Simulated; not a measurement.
# Cr2ZnSb4, LDA with spin-orbit coupling: a self-consistent calculation at fixed positions

Program: an electronic-structure code (development build), plane waves with its own PAW datasets. The cell is a known structure type with other elements put in, at an estimated volume. It was generated, and needn't be a real material.

## Input

Lengths are in Å, energies in eV and positions fractional. Keys for the starting density, mixing and convergence are left out.

```yaml
crystal:
  lattice:
    - [0.0, 5.62533678, 0.0]
    - [5.62533678, 0.0, 0.0]
    - [2.81266839, 2.81266839, -5.72898171]
  atoms:
    - { symbol: Cr, position: [0.5, 0.5, 0.0], spin: 3, spin_axis: [0.0, 1.0, 0.0] }
    - { symbol: Zn, position: [0.0, 0.0, 0.0] }
    - { symbol: Cr, position: [0.75, 0.25, 0.5], spin: 3, spin_axis: [0.0, 1.0, 0.0] }
    - { symbol: Sb, position: [0.375, 0.375, 0.75] }
    - { symbol: Sb, position: [0.625, 0.125, 0.25] }
    - { symbol: Sb, position: [0.875, 0.875, 0.75] }
    - { symbol: Sb, position: [0.125, 0.625, 0.25] }
kpoints:
  mp_grid: { grid: [4, 4, 3], shift: [0.5, 0.5, 0.0] }
magnetization:
  noncollinear: true
  spin_orbit: true
scf:
  occupations: { method: fermi_dirac }
hamiltonian:
  pseudopotentials: { kind: paw_fr }
  xc: lda
basis:
  ecutwfc: 420
```

## Result

- Free energy: -35239.5290 eV per cell, -5034.2184 eV per atom (its zero depends on the PAW datasets)
- Energy extrapolated to zero smearing: -35239.4449 eV per cell
- Valence electrons: 100
- k-points at the start of the run: 48
- Spin: spinor wavefunctions
- Total spin moment of the cell: about (-0.2, 2.7, -0.4) μB

Electrons near each atom are the smooth valence density's integral over a sphere (radii in Å: Cr 1.40, Zn 1.40, Sb 1.40). The spheres may overlap, only waves up to 11 Å⁻¹ are summed, and the values aren't ionic charges. The spin moments are the program's own, under a smooth weight round each atom that overlaps its neighbours', so an atom can show some of a neighbour's spin and they needn't add up to the total.

| Atom | Electrons | Spin moment (x, y, z), μB |
|---|---|---|
| Cr 1 | 13.58 | -0.16, 1.56, -0.21 |
| Zn 2 | 11.70 | 0.00, -0.04, 0.01 |
| Cr 3 | 13.60 | -0.09, 1.55, -0.20 |
| Sb 4 | 13.33 | 0.01, -0.08, 0.01 |
| Sb 5 | 13.32 | 0.01, -0.08, 0.01 |
| Sb 6 | 13.32 | 0.01, -0.08, 0.01 |
| Sb 7 | 13.32 | 0.01, -0.08, 0.01 |

Long-wave Fourier components of the smooth valence density, as its integral over the cell times exp(-iG·r), in electrons:

| h k l | d, Å | Re | Im |
|---|---|---|---|
| 0 0 1 | 5.729 | 10.7 | 0.00 |
| 0 1 0 | 5.050 | -1.60 | -12.0 |
| 0 1 1 | 5.050 | -1.60 | 12.0 |
| 1 0 0 | 5.050 | -1.60 | 12.0 |
| 1 0 1 | 5.050 | -1.60 | -12.0 |
| 1 1 1 | 3.978 | 9.60 | 0.00 |
| 1 -1 0 | 3.978 | 9.60 | 0.00 |
| 1 1 0 | 3.267 | 28.6 | 38.0 |
| 1 1 2 | 3.267 | 28.6 | -38.0 |
| 1 -1 1 | 3.267 | 28.6 | 38.0 |
| 1 -1 -1 | 3.267 | 28.6 | -38.0 |
| 0 1 2 | 3.160 | -1.06 | -9.72 |
| 0 1 -1 | 3.160 | -1.06 | 9.72 |
| 1 0 2 | 3.160 | -1.06 | 9.72 |

This state isn't known to be the ground state.
